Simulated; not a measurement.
# GeNCa3, r2SCAN: a self-consistent calculation at fixed positions

Program: an electronic-structure code (development build), plane waves with its own PAW datasets. The cell is a known structure type with other elements put in, at an estimated volume. It was generated, and needn't be a real material.

## Input

Lengths are in Å, energies in eV and positions fractional. Keys for the starting density, mixing and convergence are left out.

```yaml
crystal:
  lattice:
    - [4.750991, 0.0, 0.0]
    - [0.0, 4.750991, 0.0]
    - [0.0, 0.0, 4.750991]
  atoms:
    - { symbol: Ge, position: [0.5, 0.5, 0.5] }
    - { symbol: "N", position: [0.0, 0.0, 0.0] }
    - { symbol: Ca, position: [0.0, 0.5, 0.5] }
    - { symbol: Ca, position: [0.5, 0.0, 0.5] }
    - { symbol: Ca, position: [0.5, 0.5, 0.0] }
kpoints:
  mp_grid: { grid: [4, 4, 4], shift: [0.5, 0.5, 0.5] }
magnetization:
  spin_polarized: false
scf:
  occupations: { method: gaussian, width: 0.0313 }
  lower_state_search: "off"
hamiltonian:
  pseudopotentials: { kind: paw }
  xc: r2scan
basis:
  ecutwfc: 500
```

## Result

- Free energy: -10146.3415 eV per cell, -2029.2683 eV per atom (its zero depends on the PAW datasets)
- Energy extrapolated to zero smearing: -10146.3385 eV per cell
- Valence electrons: 49
- k-points at the start of the run: 4
- Spin: not polarised

Electrons near each atom are the smooth valence density's integral over a sphere (radii in Å: Ge 1.40, N 1.02, Ca 1.40). The spheres may overlap, only waves up to 11 Å⁻¹ are summed, and the values aren't ionic charges.

| Atom | Electrons |
|---|---|
| Ge 1 | 14.06 |
| N 2 | 4.34 |
| Ca 3 | 8.84 |
| Ca 4 | 8.84 |
| Ca 5 | 8.84 |

Long-wave Fourier components of the smooth valence density, as its integral over the cell times exp(-iG·r), in electrons:

| h k l | d, Å | Re | Im |
|---|---|---|---|
| 0 0 1 | 4.751 | -15.2 | 0.00 |
| 0 1 0 | 4.751 | -15.2 | 0.00 |
| 1 0 0 | 4.751 | -15.2 | 0.00 |
| 0 1 1 | 3.360 | 8.29 | 0.00 |
| 0 1 -1 | 3.360 | 8.29 | 0.00 |
| 1 0 1 | 3.360 | 8.29 | 0.00 |
| 1 0 -1 | 3.360 | 8.29 | 0.00 |
| 1 1 0 | 3.360 | 8.29 | 0.00 |
| 1 -1 0 | 3.360 | 8.29 | 0.00 |
| 1 1 1 | 2.743 | 9.48 | 0.00 |
| 1 1 -1 | 2.743 | 9.48 | 0.00 |
| 1 -1 1 | 2.743 | 9.48 | 0.00 |
| 1 -1 -1 | 2.743 | 9.48 | 0.00 |
| 0 0 2 | 2.376 | 24.3 | 0.00 |

This state isn't known to be the ground state.
